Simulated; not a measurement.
# Mg3Tm3Ga3, PBE: a self-consistent calculation at fixed positions

Program: an electronic-structure code (development build), plane waves with its own PAW datasets. The cell is disordered. It was generated, and needn't be a real material.

## Input

Lengths are in Å, energies in eV and positions fractional. Keys for the starting density, mixing and convergence are left out.

```yaml
crystal:
  lattice:
    - [5.807957, 1.061426, 0.472291]
    - [1.837948, 5.945079, 0.122237]
    - [0.658469, 0.278393, 6.319151]
  atoms:
    - { symbol: Mg, position: [0.373531, 0.607137, 0.325101] }
    - { symbol: Mg, position: [0.696595, 0.788945, 0.903544] }
    - { symbol: Mg, position: [0.158003, 0.742607, 0.964406] }
    - { symbol: Tm, position: [0.785276, 0.751412, 0.35595] }
    - { symbol: Tm, position: [0.925214, 0.272986, 0.060725] }
    - { symbol: Tm, position: [0.006411, 0.067886, 0.56293] }
    - { symbol: Ga, position: [0.12238, 0.505422, 0.66622] }
    - { symbol: Ga, position: [0.577596, 0.527262, 0.697092] }
    - { symbol: Ga, position: [0.426166, 0.253432, 0.91047] }
kpoints:
  mp_grid: { grid: [4, 3, 3], shift: [0.0, 0.0, 0.5] }
magnetization:
  spin_polarized: false
scf:
  occupations: { method: fermi_dirac }
  lower_state_search: "off"
hamiltonian:
  pseudopotentials: { kind: paw }
  xc: pbe
basis:
  ecutwfc: 420
```

## Result

- Free energy: -55853.8495 eV per cell, -6205.9833 eV per atom (its zero depends on the PAW datasets)
- Energy extrapolated to zero smearing: -55853.2964 eV per cell
- Valence electrons: 138
- k-points at the start of the run: 19
- Spin: not polarised

Electrons near each atom are the smooth valence density's integral over a sphere (radii in Å: Mg 1.40, Tm 1.40, Ga 1.40). The spheres may overlap, only waves up to 11 Å⁻¹ are summed, and the values aren't ionic charges.

| Atom | Electrons |
|---|---|
| Mg 1 | 9.10 |
| Mg 2 | 9.21 |
| Mg 3 | 9.27 |
| Tm 4 | 20.96 |
| Tm 5 | 20.92 |
| Tm 6 | 20.88 |
| Ga 7 | 12.24 |
| Ga 8 | 12.26 |
| Ga 9 | 12.15 |

Long-wave Fourier components of the smooth valence density, as its integral over the cell times exp(-iG·r), in electrons:

| h k l | d, Å | Re | Im |
|---|---|---|---|
| 0 0 1 | 6.245 | -0.28 | 10.8 |
| 0 1 0 | 5.519 | -12.7 | 5.59 |
| 1 0 0 | 5.180 | 25.6 | 14.5 |
| 1 1 0 | 5.112 | 7.89 | -6.29 |
| 1 0 1 | 4.357 | 5.42 | -7.46 |
| 1 1 1 | 4.329 | -10.9 | 5.96 |
| 0 1 1 | 4.147 | 7.28 | -24.0 |
| 0 1 -1 | 4.124 | -17.7 | -13.8 |
| 1 0 -1 | 3.697 | -20.9 | 2.57 |
| 1 1 -1 | 3.665 | -0.22 | -7.72 |
| 1 -1 0 | 3.132 | 28.3 | 18.2 |
| 0 0 2 | 3.123 | 16.1 | 3.28 |
| 1 2 0 | 3.087 | -12.7 | -24.7 |
| 1 -1 1 | 2.915 | -21.9 | -1.11 |

This state isn't known to be the ground state.
